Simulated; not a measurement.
# BaThO3, PBE: a self-consistent calculation at fixed positions

Program: an electronic-structure code (development build), plane waves with its own PAW datasets. The cell matches entry 1010407 of the Crystallography Open Database, at 1.026 times its volume per atom.

## Input

Lengths are in Å, energies in eV and positions fractional. Keys for the starting density, mixing and convergence are left out.

```yaml
crystal:
  lattice:
    - [4.518985, 0.0, 0.0]
    - [0.0, 4.518985, 0.0]
    - [0.0, 0.0, 4.518985]
  atoms:
    - { symbol: Ba, position: [0.0, 0.0, 0.0] }
    - { symbol: Th, position: [0.5, 0.5, 0.5] }
    - { symbol: O, position: [0.5, 0.5, 0.0] }
    - { symbol: O, position: [0.0, 0.5, 0.5] }
    - { symbol: O, position: [0.5, 0.0, 0.5] }
kpoints:
  mp_grid: { grid: [4, 4, 4], shift: [0.5, 0.5, 0.5] }
magnetization:
  spin_polarized: false
scf:
  occupations: { method: fermi_dirac }
  lower_state_search: "off"
hamiltonian:
  pseudopotentials: { kind: paw }
  xc: pbe
basis:
  ecutwfc: 420
```

## Result

- Free energy: -20894.3340 eV per cell, -4178.8668 eV per atom (its zero depends on the PAW datasets)
- Energy extrapolated to zero smearing: -20894.3340 eV per cell
- Valence electrons: 40
- k-points at the start of the run: 4
- Spin: not polarised

Electrons near each atom are the smooth valence density's integral over a sphere (radii in Å: Ba 1.40, Th 1.40, O 0.95). The spheres may overlap, only waves up to 11 Å⁻¹ are summed, and the values aren't ionic charges.

| Atom | Electrons |
|---|---|
| Ba 1 | 7.29 |
| Th 2 | 8.94 |
| O 3 | 5.70 |
| O 4 | 5.70 |
| O 5 | 5.70 |

Long-wave Fourier components of the smooth valence density, as the integral over the cell of the density times exp(-iG·r), in electrons:

| h k l | d, Å | Re | Im |
|---|---|---|---|
| 0 0 1 | 4.519 | -6.68 | 0.00 |
| 0 1 0 | 4.519 | -6.68 | 0.00 |
| 1 0 0 | 4.519 | -6.68 | 0.00 |
| 0 1 1 | 3.195 | 3.50 | 0.00 |
| 0 1 -1 | 3.195 | 3.50 | 0.00 |
| 1 0 1 | 3.195 | 3.50 | 0.00 |
| 1 0 -1 | 3.195 | 3.50 | 0.00 |
| 1 1 0 | 3.195 | 3.50 | 0.00 |
| 1 -1 0 | 3.195 | 3.50 | 0.00 |
| 1 1 1 | 2.609 | 12.0 | 0.00 |
| 1 1 -1 | 2.609 | 12.0 | 0.00 |
| 1 -1 1 | 2.609 | 12.0 | 0.00 |
| 1 -1 -1 | 2.609 | 12.0 | 0.00 |
| 0 0 2 | 2.260 | 14.2 | 0.00 |

This state isn't known to be the ground state.
